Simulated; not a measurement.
# PCCl, revPBE: a self-consistent calculation at fixed positions

Program: an electronic-structure code (development build), plane waves with its own PAW datasets. The system is an isolated atom, molecule or cluster in a periodic box.

## Input

Lengths are in Å, energies in eV and positions fractional. Keys for the starting density, mixing and convergence are left out.

```yaml
crystal:
  lattice:
    - [13.028811, 0.0, 0.0]
    - [0.0, 10.933231, 0.0]
    - [0.0, 0.0, 10.145632]
  atoms:
    - { symbol: P, position: [0.618588418, 0.454517003, 0.510199123] }
    - { symbol: C, position: [0.513230716, 0.499072996, 0.496875926] }
    - { symbol: Cl, position: [0.381411582, 0.545482997, 0.489800877] }
kpoints:
  mp_grid: { grid: [1, 1, 1], shift: [0.0, 0.0, 0.0] }
magnetization:
  spin_polarized: false
scf:
  occupations: { method: fixed }
  lower_state_search: "off"
hamiltonian:
  pseudopotentials: { kind: paw }
  xc: revpbe
basis:
  ecutwfc: 420
```

## Result

- Free energy: -2089.8276 eV per cell, -696.6092 eV per atom (its zero depends on the PAW datasets)
- Valence electrons: 16
- k-points at the start of the run: 1
- Spin: not polarised

Electrons near each atom are the smooth valence density's integral over a sphere (radii in Å: P 1.39, C 1.06, Cl 1.28). The spheres may overlap, only waves up to 11 Å⁻¹ are summed, and the values aren't ionic charges.

| Atom | Electrons |
|---|---|
| P 1 | 5.18 |
| C 2 | 4.10 |
| Cl 3 | 6.24 |

Long-wave Fourier components of the smooth valence density, as its integral over the cell times exp(-iG·r), in electrons:

| h k l | d, Å | Re | Im |
|---|---|---|---|
| 1 0 0 | 13.029 | -12.3 | -1.07 |
| 0 1 0 | 10.933 | -14.6 | 0.56 |
| 0 0 1 | 10.146 | -14.9 | -0.21 |
| 1 1 0 | 8.375 | 13.3 | 0.60 |
| 1 -1 0 | 8.375 | 9.29 | 1.42 |
| 1 0 1 | 8.005 | 11.0 | 1.23 |
| 1 0 -1 | 8.005 | 11.9 | 0.89 |
| 0 1 1 | 7.437 | 13.8 | -0.35 |
| 0 1 -1 | 7.437 | 13.4 | -0.74 |
| 2 0 0 | 6.514 | 4.40 | 1.44 |
| 1 1 1 | 6.459 | -12.1 | -0.79 |
| 1 1 -1 | 6.459 | -12.7 | -0.41 |
| 1 -1 1 | 6.459 | -8.15 | -1.54 |
| 1 -1 -1 | 6.459 | -9.20 | -1.27 |

This state isn't known to be the ground state.
